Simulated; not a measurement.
# F2Ba2O2Ti, PBE +U with spin-orbit coupling: a self-consistent calculation at fixed positions

Program: an electronic-structure code (development build), plane waves with its own PAW datasets. The cell is a known structure type with other elements put in, at an estimated volume. It was generated, and needn't be a real material.

## Input

Lengths are in Å, energies in eV and positions fractional. Keys for the starting density, mixing and convergence are left out.

```yaml
crystal:
  lattice:
    - [0.0, 4.1857, 0.0]
    - [4.1857, 0.0, 0.0]
    - [2.09285, 2.09285, -7.100817]
  atoms:
    - { symbol: F, position: [0.75, 0.25, 0.5] }
    - { symbol: F, position: [0.25, 0.75, 0.5] }
    - { symbol: Ba, position: [0.3652, 0.3652, 0.2696] }
    - { symbol: Ba, position: [0.6348, 0.6348, 0.7304] }
    - { symbol: O, position: [0.5, 0.0, 0.0] }
    - { symbol: O, position: [0.0, 0.5, 0.0] }
    - { symbol: Ti, position: [0.0, 0.0, 0.0], spin: 1, spin_axis: [0.27205, 0.27205, -0.92303] }
kpoints:
  mp_grid: { grid: [5, 5, 3], shift: [0.0, 0.0, 0.0] }
magnetization:
  noncollinear: true
  spin_orbit: true
scf:
  occupations: { method: methfessel_paxton, width: 0.2682 }
hamiltonian:
  pseudopotentials: { kind: paw_fr }
  xc: pbe
  hubbard:
    projectors: all-electron-ortho-atomic
    sites: [{ species: Ti, l: d, u_eff: 3.61 }]
basis:
  ecutwfc: 420
```

## Result

- Free energy: -17168.2207 eV per cell, -2452.6030 eV per atom (its zero depends on the PAW datasets)
- Energy extrapolated to zero smearing: -17168.2214 eV per cell
- Valence electrons: 58
- k-points at the start of the run: 24
- Spin: spinor wavefunctions
- Total spin moment of the cell: about (0.0, 0.0, -2.0) μB

Electrons near each atom are the smooth valence density's integral over a sphere (radii in Å: F 0.96, Ba 1.40, O 0.95, Ti 1.40). The spheres may overlap, only waves up to 11 Å⁻¹ are summed, and the values aren't ionic charges. The spin moments are the program's own, under a smooth weight round each atom that overlaps its neighbours', so an atom can show some of a neighbour's spin and they needn't add up to the total.

| Atom | Electrons | Spin moment (x, y, z), μB |
|---|---|---|
| F 1 | 6.71 | 0.00, 0.00, -0.01 |
| F 2 | 6.71 | 0.00, 0.00, -0.01 |
| Ba 3 | 7.41 | 0.00, 0.00, -0.02 |
| Ba 4 | 7.41 | 0.00, 0.00, -0.02 |
| O 5 | 5.68 | 0.00, 0.00, -0.05 |
| O 6 | 5.68 | 0.00, 0.00, -0.05 |
| Ti 7 | 11.05 | 0.00, 0.00, -1.28 |

Eigenvalues of the Hubbard occupation matrices (spin and orbital together):

- Ti 7 3d: 0.04 0.05 0.06 0.09 0.09 0.11 0.19 0.21 0.79 0.95

Long-wave Fourier components of the smooth valence density, as its integral over the cell times exp(-iG·r), in electrons:

| h k l | d, Å | Re | Im |
|---|---|---|---|
| 0 0 1 | 7.101 | 6.82 | 0.00 |
| 0 1 0 | 4.015 | 1.70 | 0.00 |
| 0 1 1 | 4.015 | 1.70 | 0.00 |
| 1 0 0 | 4.015 | 1.70 | 0.00 |
| 1 0 1 | 4.015 | 1.70 | 0.00 |
| 0 0 2 | 3.550 | 21.4 | 0.00 |
| 0 1 2 | 3.136 | 13.7 | 0.00 |
| 0 1 -1 | 3.136 | 13.7 | 0.00 |
| 1 0 2 | 3.136 | 13.7 | 0.00 |
| 1 0 -1 | 3.136 | 13.7 | 0.00 |
| 1 1 1 | 2.960 | -5.98 | 0.00 |
| 1 -1 0 | 2.960 | -6.22 | 0.00 |
| 1 1 0 | 2.732 | 8.13 | 0.00 |
| 1 1 2 | 2.732 | 8.13 | 0.00 |

This state isn't known to be the ground state.
